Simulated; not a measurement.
# AgO2FeTi, r2SCAN: a self-consistent calculation at fixed positions

Program: an electronic-structure code (development build), plane waves with its own PAW datasets. The cell is a crystal's, with a point defect. It was generated, and needn't be a real material.

## Input

Lengths are in Å, energies in eV and positions fractional. Keys for the starting density, mixing and convergence are left out.

```yaml
crystal:
  lattice:
    - [3.374897, -0.005933, 0.00094]
    - [-1.692587, 2.938424, 0.001328]
    - [-1.687244, 0.985682, 6.871388]
  atoms:
    - { symbol: Ag, position: [0.981855, 0.011438, 0.000331] }
    - { symbol: O, position: [0.121285, 0.878622, 0.338966] }
    - { symbol: O, position: [0.891737, 0.117706, 0.661123] }
    - { symbol: Fe, position: [0.505074, 0.49512, 0.494823] }
    - { symbol: Ti, position: [0.139195, 0.705187, 0.746981] }
kpoints:
  mp_grid: { grid: [6, 6, 3], shift: [0.0, 0.0, 0.0] }
magnetization:
  spin_polarized: false
scf:
  occupations: { method: fermi_dirac }
  lower_state_search: "off"
hamiltonian:
  pseudopotentials: { kind: paw }
  xc: r2scan
basis:
  ecutwfc: 500
```

## Result

- Free energy: -15728.2831 eV per cell, -3145.6566 eV per atom (its zero depends on the PAW datasets)
- Energy extrapolated to zero smearing: -15728.1992 eV per cell
- Valence electrons: 59
- k-points at the start of the run: 56
- Spin: not polarised

Electrons near each atom are the smooth valence density's integral over a sphere (radii in Å: Ag 1.40, O 0.95, Fe 1.40, Ti 1.40). The spheres may overlap, only waves up to 11 Å⁻¹ are summed, and the values aren't ionic charges.

| Atom | Electrons |
|---|---|
| Ag 1 | 18.13 |
| O 2 | 5.50 |
| O 3 | 5.80 |
| Fe 4 | 15.49 |
| Ti 5 | 11.62 |

Long-wave Fourier components of the smooth valence density, as its integral over the cell times exp(-iG·r), in electrons:

| h k l | d, Å | Re | Im |
|---|---|---|---|
| 0 0 1 | 6.871 | -3.59 | 10.0 |
| 0 0 2 | 3.436 | 13.8 | 0.59 |
| 0 1 0 | 2.906 | 5.40 | 5.61 |
| 1 -1 -1 | 2.901 | 5.00 | 9.49 |
| 1 0 0 | 2.893 | 12.1 | -3.87 |
| 0 1 1 | 2.824 | 18.0 | -2.32 |
| 1 -1 0 | 2.818 | 17.3 | -1.39 |
| 1 0 -1 | 2.810 | 18.8 | -3.74 |
| 0 1 -1 | 2.549 | 19.8 | 0.77 |
| 1 -1 -2 | 2.547 | 19.6 | 3.50 |
| 1 0 1 | 2.543 | 18.4 | 5.71 |
| 0 1 2 | 2.393 | -4.43 | -7.26 |
| 1 -1 1 | 2.388 | -3.74 | -2.65 |
| 1 0 -2 | 2.382 | -9.94 | 7.03 |

This state isn't known to be the ground state.
